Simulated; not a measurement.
# B2Cr2, r2SCAN with spin-orbit coupling: a self-consistent calculation at fixed positions

Program: an electronic-structure code (development build), plane waves with its own PAW datasets. The cell is strained, with displaced atoms. It was generated, and needn't be a real material.

## Input

Lengths are in Å, energies in eV and positions fractional. Keys for the starting density, mixing and convergence are left out.

```yaml
crystal:
  lattice:
    - [2.955698, -0.019439, 0.010032]
    - [1.503494, -3.912418, 0.012367]
    - [-0.009964, 0.005534, -2.948629]
  atoms:
    - { symbol: B, position: [0.406343, 0.136289, 0.619845] }
    - { symbol: B, position: [0.543963, 0.92866, 0.288425] }
    - { symbol: Cr, position: [0.14753, 0.741628, 0.79093], spin: 3, spin_axis: [0.81003, 0.55169, -0.19871] }
    - { symbol: Cr, position: [0.917544, 0.287405, 0.227062], spin: 3, spin_axis: [0.81003, 0.55169, -0.19871] }
kpoints:
  mp_grid: { grid: [6, 5, 6], shift: [0.0, 0.0, 0.0] }
magnetization:
  noncollinear: true
  spin_orbit: true
scf:
  occupations: { method: fermi_dirac }
hamiltonian:
  pseudopotentials: { kind: paw_fr }
  xc: r2scan
basis:
  ecutwfc: 500
```

## Result

- Free energy: -7073.9353 eV per cell, -1768.4838 eV per atom (its zero depends on the PAW datasets)
- Energy extrapolated to zero smearing: -7073.8911 eV per cell
- Valence electrons: 34
- k-points at the start of the run: 180
- Spin: spinor wavefunctions
- Total spin moment of the cell: about (1.0, 0.7, -0.2) μB

Electrons near each atom are the smooth valence density's integral over a sphere (radii in Å: B 1.15, Cr 1.40). The spheres may overlap, only waves up to 11 Å⁻¹ are summed, and the values aren't ionic charges. The spin moments are the program's own, under a smooth weight round each atom that overlaps its neighbours', so an atom can show some of a neighbour's spin and they needn't add up to the total.

| Atom | Electrons | Spin moment (x, y, z), μB |
|---|---|---|
| B 1 | 4.18 | 0.02, 0.01, -0.01 |
| B 2 | 4.04 | 0.02, 0.01, -0.01 |
| Cr 3 | 14.04 | 0.81, 0.55, -0.20 |
| Cr 4 | 14.52 | 0.15, 0.10, -0.04 |

Long-wave Fourier components of the smooth valence density, as its integral over the cell times exp(-iG·r), in electrons:

| h k l | d, Å | Re | Im |
|---|---|---|---|
| 0 1 0 | 3.902 | -0.03 | -0.38 |
| 0 0 1 | 2.949 | 2.24 | -0.68 |
| 1 1 0 | 2.776 | 6.75 | -2.78 |
| 1 0 0 | 2.752 | 10.8 | -3.12 |
| 0 1 -1 | 2.357 | 13.1 | 0.41 |
| 0 1 1 | 2.348 | -15.2 | 2.30 |
| 1 1 -1 | 2.029 | 12.9 | -3.24 |
| 1 0 -1 | 2.017 | -6.20 | 0.96 |
| 1 1 1 | 2.014 | -8.27 | 3.37 |
| 1 0 1 | 2.007 | 11.0 | -2.20 |
| 1 2 0 | 1.966 | -11.6 | 4.58 |
| 0 2 0 | 1.951 | -11.6 | 2.05 |
| 1 -1 0 | 1.940 | -9.99 | 0.89 |
| 1 2 -1 | 1.641 | 2.72 | -1.11 |

This state isn't known to be the ground state.
